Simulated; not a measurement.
# O5MnTlK2, PBE +U: a self-consistent calculation at fixed positions

Program: an electronic-structure code (development build), plane waves with its own PAW datasets. The cell is a known structure type with other elements put in, at an estimated volume. It was generated, and needn't be a real material.

## Input

Lengths are in Å, energies in eV and positions fractional. Keys for the starting density, mixing and convergence are left out.

```yaml
crystal:
  lattice:
    - [3.86633875, 0.0, 0.0]
    - [0.0, 3.86633875, 0.0]
    - [0.0, 0.0, 9.58048581]
  atoms:
    - { symbol: O, position: [0.5, 0.5, 0.0] }
    - { symbol: Mn, position: [0.0, 0.0, 0.5], spin: 2.25 }
    - { symbol: O, position: [0.5, 0.0, 0.5] }
    - { symbol: O, position: [0.0, 0.5, 0.5] }
    - { symbol: Tl, position: [0.0, 0.0, 0.0] }
    - { symbol: O, position: [0.0, 0.0, 0.3] }
    - { symbol: O, position: [0.0, 0.0, 0.7] }
    - { symbol: K, position: [0.5, 0.5, 0.308] }
    - { symbol: K, position: [0.5, 0.5, 0.692] }
kpoints:
  mp_grid: { grid: [5, 5, 2], shift: [0.0, 0.0, 0.5] }
magnetization:
  spin_polarized: true
scf:
  occupations: { method: fermi_dirac }
hamiltonian:
  pseudopotentials: { kind: paw }
  xc: pbe
  hubbard:
    projectors: all-electron-ortho-atomic
    sites: [{ species: Mn, l: d, u_eff: 2.44 }]
    double_counting: amf
basis:
  ecutwfc: 420
```

## Result

- Free energy: -21252.6978 eV per cell, -2361.4109 eV per atom (its zero depends on the PAW datasets)
- Energy extrapolated to zero smearing: -21252.6050 eV per cell
- Valence electrons: 76
- k-points at the start of the run: 6
- Spin: collinear
- Total spin moment of the cell: about 4.4 μB

Electrons near each atom are the smooth valence density's integral over a sphere (radii in Å: O 0.95, Mn 1.40, Tl 1.40, K 1.40). The spheres may overlap, only waves up to 11 Å⁻¹ are summed, and the values aren't ionic charges. The spin moments are the program's own, from other spheres that don't overlap.

| Atom | Electrons | Spin moment, μB |
|---|---|---|
| O 1 | 5.34 | -0.07 |
| Mn 2 | 15.53 | 1.95 |
| O 3 | 5.59 | 0.46 |
| O 4 | 5.59 | 0.46 |
| Tl 5 | 11.00 | -0.01 |
| O 6 | 5.48 | 0.54 |
| O 7 | 5.48 | 0.54 |
| K 8 | 7.93 | 0.01 |
| K 9 | 7.93 | 0.01 |

Eigenvalues of the Hubbard occupation matrices (spin up; spin down):

- Mn 2 3d: 0.32 0.38 0.97 0.97 0.97; 0.23 0.27 0.27 0.35 0.41

Long-wave Fourier components of the smooth valence density, as its integral over the cell times exp(-iG·r), in electrons:

| h k l | d, Å | Re | Im |
|---|---|---|---|
| 0 0 1 | 9.581 | -17.7 | 0.00 |
| 0 0 2 | 4.790 | 19.4 | 0.00 |
| 0 1 0 | 3.866 | 12.8 | 0.00 |
| 1 0 0 | 3.866 | 12.8 | 0.00 |
| 0 1 1 | 3.585 | -6.87 | 0.00 |
| 0 1 -1 | 3.585 | -6.87 | 0.00 |
| 1 0 1 | 3.585 | -6.87 | 0.00 |
| 1 0 -1 | 3.585 | -6.87 | 0.00 |
| 0 0 3 | 3.193 | 9.24 | 0.00 |
| 0 1 2 | 3.009 | 13.0 | 0.00 |
| 0 1 -2 | 3.009 | 13.0 | 0.00 |
| 1 0 2 | 3.009 | 13.0 | 0.00 |
| 1 0 -2 | 3.009 | 13.0 | 0.00 |
| 1 1 0 | 2.734 | 29.3 | 0.00 |

This state isn't known to be the ground state.
